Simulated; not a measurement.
# Bi2Ge6, PBE: a self-consistent calculation at fixed positions

Program: an electronic-structure code (development build), plane waves with its own PAW datasets. The cell is a known structure type with other elements put in, then strained and with its atoms displaced. It was generated, and needn't be a real material.

## Input

Lengths are in Å, energies in eV and positions fractional. Keys for the starting density, mixing and convergence are left out.

```yaml
crystal:
  lattice:
    - [2.526444, 4.302465, -0.008779]
    - [-2.622079, 4.35768, -0.05419]
    - [0.080363, -0.064337, 9.004467]
  atoms:
    - { symbol: Bi, position: [0.331469, 0.357038, 0.236089] }
    - { symbol: Bi, position: [0.682113, 0.659521, 0.739358] }
    - { symbol: Ge, position: [0.013753, 0.023234, 0.257186] }
    - { symbol: Ge, position: [0.986933, 0.008997, 0.74704] }
    - { symbol: Ge, position: [0.334019, 0.353433, 0.567701] }
    - { symbol: Ge, position: [0.648829, 0.678786, 0.075564] }
    - { symbol: Ge, position: [0.34632, 0.34372, 0.912374] }
    - { symbol: Ge, position: [0.66942, 0.668244, 0.423775] }
kpoints:
  mp_grid: { grid: [4, 4, 2], shift: [0.0, 0.0, 0.5] }
magnetization:
  spin_polarized: false
scf:
  occupations: { method: fermi_dirac }
  lower_state_search: "off"
hamiltonian:
  pseudopotentials: { kind: paw }
  xc: pbe
basis:
  ecutwfc: 420
```

## Result

- Free energy: -50558.9908 eV per cell, -6319.8738 eV per atom (its zero depends on the PAW datasets)
- Energy extrapolated to zero smearing: -50558.9195 eV per cell
- Valence electrons: 114
- k-points at the start of the run: 16
- Spin: not polarised

Electrons near each atom are the smooth valence density's integral over a sphere (radii in Å: Bi 1.40, Ge 1.40). The spheres may overlap, only waves up to 11 Å⁻¹ are summed, and the values aren't ionic charges.

| Atom | Electrons |
|---|---|
| Bi 1 | 12.82 |
| Bi 2 | 12.83 |
| Ge 3 | 12.60 |
| Ge 4 | 12.61 |
| Ge 5 | 12.54 |
| Ge 6 | 12.52 |
| Ge 7 | 12.57 |
| Ge 8 | 12.59 |

Long-wave Fourier components of the smooth valence density, as its integral over the cell times exp(-iG·r), in electrons:

| h k l | d, Å | Re | Im |
|---|---|---|---|
| 0 0 1 | 9.003 | -1.32 | 0.27 |
| 0 0 2 | 4.501 | -18.4 | -1.05 |
| 0 1 0 | 4.467 | -13.6 | -0.01 |
| 1 0 0 | 4.383 | -11.4 | 0.28 |
| 1 1 0 | 4.329 | -7.11 | -0.06 |
| 0 1 -1 | 4.038 | 0.53 | -0.36 |
| 0 1 1 | 3.966 | 0.64 | -1.00 |
| 1 0 1 | 3.953 | -4.76 | -0.42 |
| 1 0 -1 | 3.929 | 0.32 | -1.71 |
| 1 1 -1 | 3.923 | 3.74 | 0.85 |
| 1 1 1 | 3.880 | -3.26 | 0.40 |
| 0 1 -2 | 3.207 | -23.4 | 1.57 |
| 1 0 2 | 3.152 | -24.1 | 1.23 |
| 1 1 -2 | 3.143 | -20.7 | 0.81 |

This state isn't known to be the ground state.
